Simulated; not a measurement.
# TlC4F6, r2SCAN: a self-consistent calculation at fixed positions

Program: an electronic-structure code (development build), plane waves with its own PAW datasets. The cell is a known structure type with other elements put in, at an estimated volume. It was generated, and needn't be a real material.

## Input

Lengths are in Å, energies in eV and positions fractional. Keys for the starting density, mixing and convergence are left out.

```yaml
crystal:
  lattice:
    - [5.039876, 0.0, 0.0]
    - [-1.720097, 5.570496, 0.0]
    - [-2.151221, -2.376185, 5.65727]
  atoms:
    - { symbol: Tl, position: [0.0, 0.0, 0.0] }
    - { symbol: C, position: [0.211, 0.131, 0.8091] }
    - { symbol: C, position: [0.789, 0.869, 0.1909] }
    - { symbol: F, position: [0.3881, 0.0127, 0.7443] }
    - { symbol: F, position: [0.6119, 0.9873, 0.2557] }
    - { symbol: C, position: [0.192, 0.324, 0.7372] }
    - { symbol: C, position: [0.808, 0.676, 0.2628] }
    - { symbol: F, position: [0.3306, 0.4104, 0.617] }
    - { symbol: F, position: [0.6694, 0.5896, 0.383] }
    - { symbol: F, position: [0.028, 0.4587, 0.7829] }
    - { symbol: F, position: [0.972, 0.5413, 0.2171] }
kpoints:
  mp_grid: { grid: [4, 4, 3], shift: [0.0, 0.0, 0.0] }
magnetization:
  spin_polarized: false
scf:
  occupations: { method: fermi_dirac, width: 0.0179 }
  lower_state_search: "off"
hamiltonian:
  pseudopotentials: { kind: paw }
  xc: r2scan
basis:
  ecutwfc: 500
```

## Result

- Free energy: -17312.9702 eV per cell, -1573.9064 eV per atom (its zero depends on the PAW datasets)
- Energy extrapolated to zero smearing: -17312.9689 eV per cell
- Valence electrons: 71
- k-points at the start of the run: 26
- Spin: not polarised

Electrons near each atom are the smooth valence density's integral over a sphere (radii in Å: Tl 1.40, C 1.06, F 0.96). The spheres may overlap, only waves up to 11 Å⁻¹ are summed, and the values aren't ionic charges.

| Atom | Electrons |
|---|---|
| Tl 1 | 11.56 |
| C 2 | 4.70 |
| C 3 | 4.70 |
| F 4 | 6.82 |
| F 5 | 6.82 |
| C 6 | 5.43 |
| C 7 | 5.43 |
| F 8 | 6.89 |
| F 9 | 6.89 |
| F 10 | 6.85 |
| F 11 | 6.85 |

Long-wave Fourier components of the smooth valence density, as its integral over the cell times exp(-iG·r), in electrons:

| h k l | d, Å | Re | Im |
|---|---|---|---|
| 0 0 1 | 5.657 | 5.01 | 0.00 |
| 0 1 0 | 5.136 | 1.38 | 0.00 |
| 0 1 -1 | 4.851 | -1.95 | 0.00 |
| 1 0 -1 | 4.525 | -11.2 | 0.00 |
| 1 0 0 | 4.329 | 9.49 | 0.00 |
| 1 -1 0 | 4.303 | 9.20 | 0.00 |
| 1 -1 -1 | 3.624 | 1.88 | 0.00 |
| 1 -1 1 | 3.255 | -1.65 | 0.00 |
| 0 1 1 | 3.231 | 28.1 | 0.00 |
| 1 1 -1 | 3.205 | 1.77 | 0.00 |
| 1 0 -2 | 3.060 | 9.17 | 0.00 |
| 0 1 -2 | 3.021 | 7.24 | 0.00 |
| 1 0 1 | 2.882 | 35.4 | 0.00 |
| 0 0 2 | 2.829 | -19.2 | 0.00 |

This state isn't known to be the ground state.
